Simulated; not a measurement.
# Os2O4, PBE +U: a self-consistent calculation at fixed positions

Program: an electronic-structure code (development build), plane waves with its own PAW datasets. The cell is a known structure type with other elements put in, at an estimated volume. It was generated, and needn't be a real material.

## Input

Lengths are in Å, energies in eV and positions fractional. Keys for the starting density, mixing and convergence are left out.

```yaml
crystal:
  lattice:
    - [4.7446551, 0.0, 0.0]
    - [0.0, 4.7446551, 0.0]
    - [0.0, 0.0, 3.11890698]
  atoms:
    - { symbol: Os, position: [0.0, 0.0, 0.0], spin: 4.0 }
    - { symbol: Os, position: [0.5, 0.5, 0.5], spin: 4.0 }
    - { symbol: O, position: [0.304, 0.304, 0.0] }
    - { symbol: O, position: [0.696, 0.696, 0.0] }
    - { symbol: O, position: [0.804, 0.196, 0.5] }
    - { symbol: O, position: [0.196, 0.804, 0.5] }
kpoints:
  mp_grid: { grid: [4, 4, 6], shift: [0.5, 0.5, 0.0] }
magnetization:
  spin_polarized: true
scf:
  occupations: { method: fermi_dirac, width: 0.0113 }
hamiltonian:
  pseudopotentials: { kind: paw }
  xc: pbe
  hubbard:
    projectors: all-electron-ortho-atomic
    sites: [{ species: Os, l: d, u_eff: 2.33 }]
basis:
  ecutwfc: 420
```

## Result

- Free energy: -25029.8455 eV per cell, -4171.6409 eV per atom (its zero depends on the PAW datasets)
- Energy extrapolated to zero smearing: -25029.8455 eV per cell
- Valence electrons: 56
- k-points at the start of the run: 48 (the crystal's symmetry wasn't imposed)
- Spin: collinear
- Total spin moment of the cell: about 0.0 μB

Electrons near each atom are the smooth valence density's integral over a sphere (radii in Å: Os 1.40, O 0.95). The spheres may overlap, only waves up to 11 Å⁻¹ are summed, and the values aren't ionic charges. The spin moments are the program's own, from other spheres that don't overlap.

| Atom | Electrons | Spin moment, μB |
|---|---|---|
| Os 1 | 15.02 | 0.90 |
| Os 2 | 15.02 | -0.90 |
| O 3 | 5.73 | -0.03 |
| O 4 | 5.73 | -0.03 |
| O 5 | 5.73 | 0.03 |
| O 6 | 5.73 | 0.03 |

Long-wave Fourier components of the smooth valence density, as its integral over the cell times exp(-iG·r), in electrons:

| h k l | d, Å | Re | Im |
|---|---|---|---|
| 1 1 0 | 3.355 | 21.7 | 0.00 |
| 1 -1 0 | 3.355 | 21.7 | 0.00 |
| 0 1 1 | 2.606 | 9.98 | 0.00 |
| 0 1 -1 | 2.606 | 9.98 | 0.00 |
| 1 0 1 | 2.606 | 9.98 | 0.00 |
| 1 0 -1 | 2.606 | 9.98 | 0.00 |
| 0 2 0 | 2.372 | 2.26 | 0.00 |
| 2 0 0 | 2.372 | 2.26 | 0.00 |
| 1 1 1 | 2.284 | -12.4 | 0.00 |
| 1 1 -1 | 2.284 | -12.4 | 0.00 |
| 1 -1 1 | 2.284 | 12.4 | 0.00 |
| 1 -1 -1 | 2.284 | 12.4 | 0.00 |
| 1 2 0 | 2.122 | 7.87 | 0.00 |
| 1 -2 0 | 2.122 | -7.87 | 0.00 |

This state isn't known to be the ground state.
